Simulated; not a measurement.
# ZnCa2N2H8, PBE: a self-consistent calculation at fixed positions

Program: an electronic-structure code (development build), plane waves with its own PAW datasets. The cell is a stack of two films. It was generated, and needn't be a real material.

## Input

Lengths are in Å, energies in eV and positions fractional. Keys for the starting density, mixing and convergence are left out.

```yaml
crystal:
  lattice:
    - [3.591372, -0.049895, -0.007572]
    - [0.049895, -3.767704, 0.021267]
    - [-0.021946, -0.061633, 10.361176]
  atoms:
    - { symbol: Zn, position: [0.92339, 0.093882, 0.080091] }
    - { symbol: Ca, position: [0.418384, 0.602377, 0.260623] }
    - { symbol: Ca, position: [0.916626, 0.114478, 0.464292] }
    - { symbol: "N", position: [0.416167, 0.60271, 0.479507] }
    - { symbol: "N", position: [0.919905, 0.098604, 0.250918] }
    - { symbol: H, position: [0.400484, 0.713318, 0.93473] }
    - { symbol: H, position: [0.904198, 0.214391, 0.74949] }
    - { symbol: H, position: [0.654121, 0.209802, 0.929699] }
    - { symbol: H, position: [0.165792, 0.216257, 0.935824] }
    - { symbol: H, position: [0.905083, 0.71618, 0.651533] }
    - { symbol: H, position: [0.90134, 0.702582, 0.843761] }
    - { symbol: H, position: [0.403959, 0.463, 0.748136] }
    - { symbol: H, position: [0.399009, 0.96173, 0.754681] }
kpoints:
  mp_grid: { grid: [5, 5, 2], shift: [0.0, 0.0, 0.5] }
magnetization:
  spin_polarized: false
scf:
  occupations: { method: fermi_dirac }
  lower_state_search: "off"
hamiltonian:
  pseudopotentials: { kind: paw }
  xc: pbe
basis:
  ecutwfc: 420
```

## Result

- Free energy: -7837.1001 eV per cell, -602.8539 eV per atom (its zero depends on the PAW datasets)
- Energy extrapolated to zero smearing: -7837.0340 eV per cell
- Valence electrons: 50
- k-points at the start of the run: 25
- Spin: not polarised

Electrons near each atom are the smooth valence density's integral over a sphere (radii in Å: Zn 1.40, Ca 1.40, N 1.02, H 0.66). The spheres may overlap, only waves up to 11 Å⁻¹ are summed, and the values aren't ionic charges.

| Atom | Electrons |
|---|---|
| Zn 1 | 11.72 |
| Ca 2 | 8.62 |
| Ca 3 | 8.59 |
| N 4 | 4.51 |
| N 5 | 4.86 |
| H 6 | 0.45 |
| H 7 | 0.43 |
| H 8 | 0.49 |
| H 9 | 0.51 |
| H 10 | 0.43 |
| H 11 | 0.42 |
| H 12 | 0.40 |
| H 13 | 0.41 |

Long-wave Fourier components of the smooth valence density, as its integral over the cell times exp(-iG·r), in electrons:

| h k l | d, Å | Re | Im |
|---|---|---|---|
| 0 0 1 | 10.361 | -1.95 | -16.9 |
| 0 0 2 | 5.180 | 3.29 | -1.11 |
| 0 1 0 | 3.767 | 7.56 | -5.58 |
| 1 0 0 | 3.590 | 8.14 | 4.18 |
| 0 1 1 | 3.553 | 3.78 | -6.12 |
| 0 1 -1 | 3.527 | 7.20 | -1.05 |
| 0 0 3 | 3.454 | -5.91 | -3.85 |
| 1 0 -1 | 3.397 | 3.58 | 4.69 |
| 1 0 1 | 3.388 | 5.89 | -0.16 |
| 0 1 2 | 3.063 | 3.81 | -10.7 |
| 0 1 -2 | 3.030 | 9.47 | -0.26 |
| 1 0 -2 | 2.957 | 3.95 | 9.68 |
| 1 0 2 | 2.945 | 10.1 | -2.13 |
| 1 1 0 | 2.635 | 23.6 | -3.21 |

This state isn't known to be the ground state.
